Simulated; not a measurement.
# NiSi3GeP3, r2SCAN: a self-consistent calculation at fixed positions

Program: an electronic-structure code (development build), plane waves with its own PAW datasets. The cell is a crystal's, with a point defect. It was generated, and needn't be a real material.

## Input

Lengths are in Å, energies in eV and positions fractional. Keys for the starting density, mixing and convergence are left out.

```yaml
crystal:
  lattice:
    - [0.044313, 5.243309, -0.07233]
    - [5.074877, 0.044313, 0.032745]
    - [2.526753, 2.716353, -5.110991]
  atoms:
    - { symbol: Ni, position: [0.036137, 0.005843, 0.988248] }
    - { symbol: Si, position: [0.50535, 0.532448, 0.936707] }
    - { symbol: Ge, position: [0.624799, 0.158063, 0.22433] }
    - { symbol: P, position: [0.910074, 0.854195, 0.731709] }
    - { symbol: P, position: [0.120255, 0.754418, 0.226502] }
    - { symbol: P, position: [0.377124, 0.362386, 0.737923] }
    - { symbol: Si, position: [0.275763, 0.771808, 0.471956] }
    - { symbol: Si, position: [0.810921, 0.300274, 0.464594] }
kpoints:
  mp_grid: { grid: [4, 4, 4], shift: [0.5, 0.5, 0.0] }
magnetization:
  spin_polarized: false
scf:
  occupations: { method: fermi_dirac }
  lower_state_search: "off"
hamiltonian:
  pseudopotentials: { kind: paw }
  xc: r2scan
basis:
  ecutwfc: 500
```

## Result

- Free energy: -14341.0395 eV per cell, -1792.6299 eV per atom (its zero depends on the PAW datasets)
- Energy extrapolated to zero smearing: -14341.0005 eV per cell
- Valence electrons: 59
- k-points at the start of the run: 32
- Spin: not polarised

Electrons near each atom are the smooth valence density's integral over a sphere (radii in Å: Ni 1.38, Si 1.40, Ge 1.40, P 1.39). The spheres may overlap, only waves up to 11 Å⁻¹ are summed, and the values aren't ionic charges.

| Atom | Electrons |
|---|---|
| Ni 1 | 18.69 |
| Si 2 | 3.71 |
| Ge 3 | 13.38 |
| P 4 | 4.97 |
| P 5 | 6.04 |
| P 6 | 5.22 |
| Si 7 | 4.21 |
| Si 8 | 3.45 |

Long-wave Fourier components of the smooth valence density, as its integral over the cell times exp(-iG·r), in electrons:

| h k l | d, Å | Re | Im |
|---|---|---|---|
| 0 0 1 | 5.089 | 15.4 | -7.29 |
| 1 0 1 | 4.714 | 18.6 | 4.05 |
| 1 0 0 | 4.607 | 8.15 | 1.89 |
| 0 1 0 | 4.565 | 19.6 | -6.47 |
| 0 1 1 | 4.517 | 8.30 | -7.61 |
| 1 1 1 | 3.678 | 20.9 | -4.01 |
| 1 -1 0 | 3.614 | 5.62 | -7.61 |
| 1 1 2 | 2.995 | 17.4 | -16.1 |
| 1 -1 1 | 2.988 | 12.0 | 12.9 |
| 1 1 0 | 2.967 | 19.2 | 9.49 |
| 1 -1 -1 | 2.907 | 16.3 | -18.2 |
| 1 0 2 | 2.886 | 19.7 | -5.16 |
| 0 1 -1 | 2.838 | 19.7 | 3.02 |
| 1 0 -1 | 2.812 | 4.99 | -8.11 |

This state isn't known to be the ground state.
